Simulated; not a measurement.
# Ca4Au4In2, r2SCAN with spin-orbit coupling: a self-consistent calculation at fixed positions

Program: an electronic-structure code (development build), plane waves with its own PAW datasets. The cell is a known structure type with other elements put in, then strained and with its atoms displaced. It was generated, and needn't be a real material.

## Input

Lengths are in Å, energies in eV and positions fractional. Keys for the starting density, mixing and convergence are left out.

```yaml
crystal:
  lattice:
    - [8.00662, -0.096237, -0.016715]
    - [-0.096237, 8.068776, 0.087144]
    - [-0.007955, 0.041473, 3.771481]
  atoms:
    - { symbol: Ca, position: [0.138502, 0.647381, 0.510299] }
    - { symbol: Ca, position: [0.291495, 0.140963, 0.506191] }
    - { symbol: Ca, position: [0.847304, 0.336883, 0.515299] }
    - { symbol: Ca, position: [0.659934, 0.809058, 0.603504] }
    - { symbol: Au, position: [0.667553, 0.127624, 0.027851] }
    - { symbol: Au, position: [0.866548, 0.630277, 0.938856] }
    - { symbol: Au, position: [0.350652, 0.863428, 0.057969] }
    - { symbol: Au, position: [0.1394, 0.34257, 0.03304] }
    - { symbol: In, position: [0.980588, 0.956593, 0.055985] }
    - { symbol: In, position: [0.524628, 0.468871, 0.976622] }
kpoints:
  mp_grid: { grid: [3, 3, 5], shift: [0.0, 0.0, 0.5] }
magnetization:
  noncollinear: true
  spin_orbit: true
scf:
  occupations: { method: fermi_dirac }
hamiltonian:
  pseudopotentials: { kind: paw_fr }
  xc: r2scan
basis:
  ecutwfc: 500
```

## Result

- Free energy: -71049.1472 eV per cell, -7104.9147 eV per atom (its zero depends on the PAW datasets)
- Energy extrapolated to zero smearing: -71049.0567 eV per cell
- Valence electrons: 142
- k-points at the start of the run: 23
- Spin: spinor wavefunctions, with every site's spin moment under 0.01 μB

Electrons near each atom are the smooth valence density's integral over a sphere (radii in Å: Ca 1.40, Au 1.40, In 1.40). The spheres may overlap, only waves up to 11 Å⁻¹ are summed, and the values aren't ionic charges.

| Atom | Electrons |
|---|---|
| Ca 1 | 8.51 |
| Ca 2 | 8.50 |
| Ca 3 | 8.52 |
| Ca 4 | 8.55 |
| Au 5 | 17.86 |
| Au 6 | 18.04 |
| Au 7 | 17.87 |
| Au 8 | 17.93 |
| In 9 | 11.45 |
| In 10 | 11.36 |

Long-wave Fourier components of the smooth valence density, as its integral over the cell times exp(-iG·r), in electrons:

| h k l | d, Å | Re | Im |
|---|---|---|---|
| 0 1 0 | 8.066 | 0.74 | 0.61 |
| 1 0 0 | 8.005 | 7.81 | 3.34 |
| 1 -1 0 | 5.751 | -11.8 | -3.24 |
| 1 1 0 | 5.615 | -13.8 | -2.24 |
| 0 2 0 | 4.033 | -4.14 | 4.58 |
| 2 0 0 | 4.002 | -10.2 | -2.18 |
| 0 0 1 | 3.771 | 45.5 | -1.47 |
| 1 -2 0 | 3.637 | -25.3 | 5.47 |
| 2 -1 0 | 3.620 | 14.2 | -2.68 |
| 1 2 0 | 3.567 | 18.6 | 0.45 |
| 2 1 0 | 3.552 | -29.6 | 9.93 |
| 0 1 1 | 3.445 | -3.79 | -10.5 |
| 1 0 -1 | 3.416 | 9.52 | 4.36 |
| 1 0 1 | 3.406 | -11.5 | 4.10 |

This state isn't known to be the ground state.
